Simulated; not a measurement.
# Mn2P, a composed functional: a self-consistent calculation at fixed positions

Program: an electronic-structure code (development build), plane waves with its own PAW datasets. The cell is a known structure type with other elements put in, at an estimated volume. It was generated, and needn't be a real material.

## Input

Lengths are in Å, energies in eV and positions fractional. Keys for the starting density, mixing and convergence are left out.

```yaml
crystal:
  lattice:
    - [0.0, 2.790699, 2.790699]
    - [2.790699, 0.0, 2.790699]
    - [2.790699, 2.790699, 0.0]
  atoms:
    - { symbol: Mn, position: [0.25, 0.25, 0.25] }
    - { symbol: Mn, position: [0.75, 0.75, 0.75] }
    - { symbol: P, position: [0.0, 0.0, 0.0] }
kpoints:
  mp_grid: { grid: [6, 6, 6], shift: [0.0, 0.0, 0.0] }
magnetization:
  spin_polarized: false
scf:
  occupations: { method: gaussian, width: 0.0168 }
  lower_state_search: "off"
hamiltonian:
  pseudopotentials: { kind: paw }
  xc: { exchange: { rpw86: 0.87, rpbe: 0.13 }, correlation: pbe }
basis:
  ecutwfc: 420
```

## Result

- Free energy: -8608.1961 eV per cell, -2869.3987 eV per atom (its zero depends on the PAW datasets)
- Energy extrapolated to zero smearing: -8608.1959 eV per cell
- Valence electrons: 35
- k-points at the start of the run: 16
- Spin: not polarised

Electrons near each atom are the smooth valence density's integral over a sphere (radii in Å: Mn 1.40, P 1.39). The spheres may overlap, only waves up to 11 Å⁻¹ are summed, and the values aren't ionic charges.

| Atom | Electrons |
|---|---|
| Mn 1 | 14.64 |
| Mn 2 | 14.64 |
| P 3 | 5.06 |

Long-wave Fourier components of the smooth valence density, as the integral over the cell of the density times exp(-iG·r), in electrons:

| h k l | d, Å | Re | Im |
|---|---|---|---|
| 0 0 1 | 3.222 | 2.06 | 0.00 |
| 0 1 0 | 3.222 | 2.06 | 0.00 |
| 1 0 0 | 3.222 | 2.06 | 0.00 |
| 1 1 1 | 3.222 | 2.06 | 0.00 |
| 0 1 1 | 2.791 | -18.4 | 0.00 |
| 1 0 1 | 2.791 | -18.4 | 0.00 |
| 1 1 0 | 2.791 | -18.4 | 0.00 |
| 0 1 -1 | 1.973 | 15.0 | 0.00 |
| 1 0 -1 | 1.973 | 15.0 | 0.00 |
| 1 1 2 | 1.973 | 15.0 | 0.00 |
| 1 2 1 | 1.973 | 15.0 | 0.00 |
| 1 -1 0 | 1.973 | 15.0 | 0.00 |
| 2 1 1 | 1.973 | 15.0 | 0.00 |
| 0 1 2 | 1.683 | -0.16 | 0.00 |

This state isn't known to be the ground state. Spin polarisation was switched off, and a magnetic state may lie much lower.
